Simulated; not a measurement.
# Pd2Cu2Se10Rb2, PBE: a self-consistent calculation at fixed positions

Program: an electronic-structure code (development build), plane waves with its own PAW datasets. The cell is strained, with displaced atoms. It was generated, and needn't be a real material.

## Input

Lengths are in Å, energies in eV and positions fractional. Keys for the starting density, mixing and convergence are left out.

```yaml
crystal:
  lattice:
    - [6.189215, 0.268633, 0.047907]
    - [0.312195, 7.480853, 0.133344]
    - [-1.825886, 0.079068, 8.767452]
  atoms:
    - { symbol: Pd, position: [0.533601, 0.013449, 0.486402] }
    - { symbol: Pd, position: [0.467856, 0.509798, 0.471221] }
    - { symbol: Cu, position: [0.10676, 0.230878, 0.63068] }
    - { symbol: Cu, position: [0.877801, 0.777746, 0.374462] }
    - { symbol: Se, position: [0.731331, 0.237815, 0.612701] }
    - { symbol: Se, position: [0.253832, 0.809388, 0.347091] }
    - { symbol: Se, position: [0.76248, 0.266086, 0.894625] }
    - { symbol: Se, position: [0.291715, 0.744349, 0.107073] }
    - { symbol: Se, position: [0.036605, 0.728738, 0.638101] }
    - { symbol: Se, position: [0.970573, 0.208049, 0.354049] }
    - { symbol: Se, position: [0.309926, 0.97599, 0.730421] }
    - { symbol: Se, position: [0.725292, 0.474199, 0.30593] }
    - { symbol: Se, position: [0.690513, 0.010143, 0.26321] }
    - { symbol: Se, position: [0.34526, 0.526025, 0.72142] }
    - { symbol: Rb, position: [0.24506, 0.25633, 0.049085] }
    - { symbol: Rb, position: [0.675712, 0.771384, 0.947023] }
kpoints:
  mp_grid: { grid: [3, 3, 2], shift: [0.5, 0.0, 0.5] }
magnetization:
  spin_polarized: false
scf:
  occupations: { method: fermi_dirac }
  lower_state_search: "off"
hamiltonian:
  pseudopotentials: { kind: paw }
  xc: pbe
basis:
  ecutwfc: 420
```

## Result

- Free energy: -88424.9459 eV per cell, -5526.5591 eV per atom (its zero depends on the PAW datasets)
- Energy extrapolated to zero smearing: -88424.9242 eV per cell
- Valence electrons: 252
- k-points at the start of the run: 9
- Spin: not polarised

Electrons near each atom are the smooth valence density's integral over a sphere (radii in Å: Pd 1.40, Cu 1.40, Se 1.40, Rb 1.40). The spheres may overlap, only waves up to 11 Å⁻¹ are summed, and the values aren't ionic charges.

| Atom | Electrons |
|---|---|
| Pd 1 | 17.37 |
| Pd 2 | 17.31 |
| Cu 3 | 18.66 |
| Cu 4 | 18.90 |
| Se 5 | 15.13 |
| Se 6 | 15.15 |
| Se 7 | 14.89 |
| Se 8 | 15.04 |
| Se 9 | 15.00 |
| Se 10 | 15.07 |
| Se 11 | 14.97 |
| Se 12 | 15.10 |
| Se 13 | 15.30 |
| Se 14 | 15.02 |
| Rb 15 | 7.50 |
| Rb 16 | 7.51 |

Long-wave Fourier components of the smooth valence density, as its integral over the cell times exp(-iG·r), in electrons:

| h k l | d, Å | Re | Im |
|---|---|---|---|
| 0 0 1 | 8.777 | -70.1 | -6.39 |
| 0 1 0 | 7.457 | 12.6 | 0.21 |
| 1 0 0 | 6.051 | -5.38 | 2.71 |
| 0 1 1 | 5.784 | 24.2 | -5.45 |
| 0 1 -1 | 5.587 | -34.0 | 10.3 |
| 1 0 -1 | 5.518 | -34.2 | -5.84 |
| 1 1 0 | 4.921 | 35.8 | -6.22 |
| 1 0 1 | 4.576 | 23.2 | -5.40 |
| 1 1 -1 | 4.569 | -2.19 | -9.36 |
| 1 -1 0 | 4.504 | -25.7 | 10.1 |
| 0 0 2 | 4.389 | -13.4 | 9.77 |
| 1 -1 -1 | 4.313 | -9.56 | 6.28 |
| 1 1 1 | 4.060 | -0.94 | -9.22 |
| 1 0 -2 | 3.943 | 30.9 | 9.68 |

This state isn't known to be the ground state.
